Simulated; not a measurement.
# InMg2, r2SCANh: a self-consistent calculation at fixed positions

Program: an electronic-structure code (development build), plane waves with its own PAW datasets. The cell is a known structure type with other elements put in, then strained and with its atoms displaced. It was generated, and needn't be a real material.

## Input

Lengths are in Å, energies in eV and positions fractional. Keys for the starting density, mixing and convergence are left out.

```yaml
crystal:
  lattice:
    - [0.023485, 3.250352, 3.30494]
    - [3.278926, 0.046533, 3.281892]
    - [3.326598, 3.274975, -0.001138]
  atoms:
    - { symbol: In, position: [0.012594, 0.995522, 4.9e-05] }
    - { symbol: Mg, position: [0.251306, 0.254175, 0.25881] }
    - { symbol: Mg, position: [0.730743, 0.764336, 0.760985] }
kpoints:
  mp_grid: { grid: [3, 3, 3], shift: [0, 0, 0] }
magnetization:
  spin_polarized: false
scf:
  occupations: { method: fermi_dirac }
hamiltonian:
  pseudopotentials: { kind: paw }
  xc: r2scanh
basis:
  ecutwfc: 500
```

## Result

The hybrid ran on the mesh above. Its free energy and density were then corrected to a 5×5×5 mesh, by adding the change that an r2SCAN run showed between the two meshes.

- Free energy: -9464.4135 eV per cell, -3154.8045 eV per atom (its zero depends on the PAW datasets)
- Valence electrons: 33
- k-points at the start of the run: 14
- Spin: not polarised

Electrons near each atom are the smooth valence density's integral over a sphere (radii in Å: In 1.40, Mg 1.40). The spheres may overlap, only waves up to 11 Å⁻¹ are summed, and the values aren't ionic charges.

| Atom | Electrons |
|---|---|
| In 1 | 11.72 |
| Mg 2 | 8.93 |
| Mg 3 | 8.94 |

Long-wave Fourier components of the smooth valence density, as the integral over the cell of the density times exp(-iG·r), in electrons:

| h k l | d, Å | Re | Im |
|---|---|---|---|
| 0 0 1 | 3.809 | 9.21 | -0.01 |
| 1 1 1 | 3.808 | 9.51 | -0.49 |
| 1 0 0 | 3.771 | 7.99 | -0.78 |
| 0 1 0 | 3.736 | 9.48 | 0.23 |
| 1 1 0 | 3.294 | -6.49 | -0.40 |
| 0 1 1 | 3.290 | -6.37 | 2.00 |
| 1 0 1 | 3.239 | -6.48 | -0.56 |
| 1 0 -1 | 2.337 | 18.1 | 1.03 |
| 1 1 2 | 2.334 | 18.2 | -1.87 |
| 1 2 1 | 2.319 | 18.1 | -1.66 |
| 2 1 1 | 2.317 | 18.1 | -0.84 |
| 0 1 -1 | 2.301 | 18.1 | 0.21 |
| 1 -1 0 | 2.283 | 17.8 | 0.81 |
| 0 1 2 | 1.996 | 4.10 | 0.24 |

This state isn't known to be the ground state.
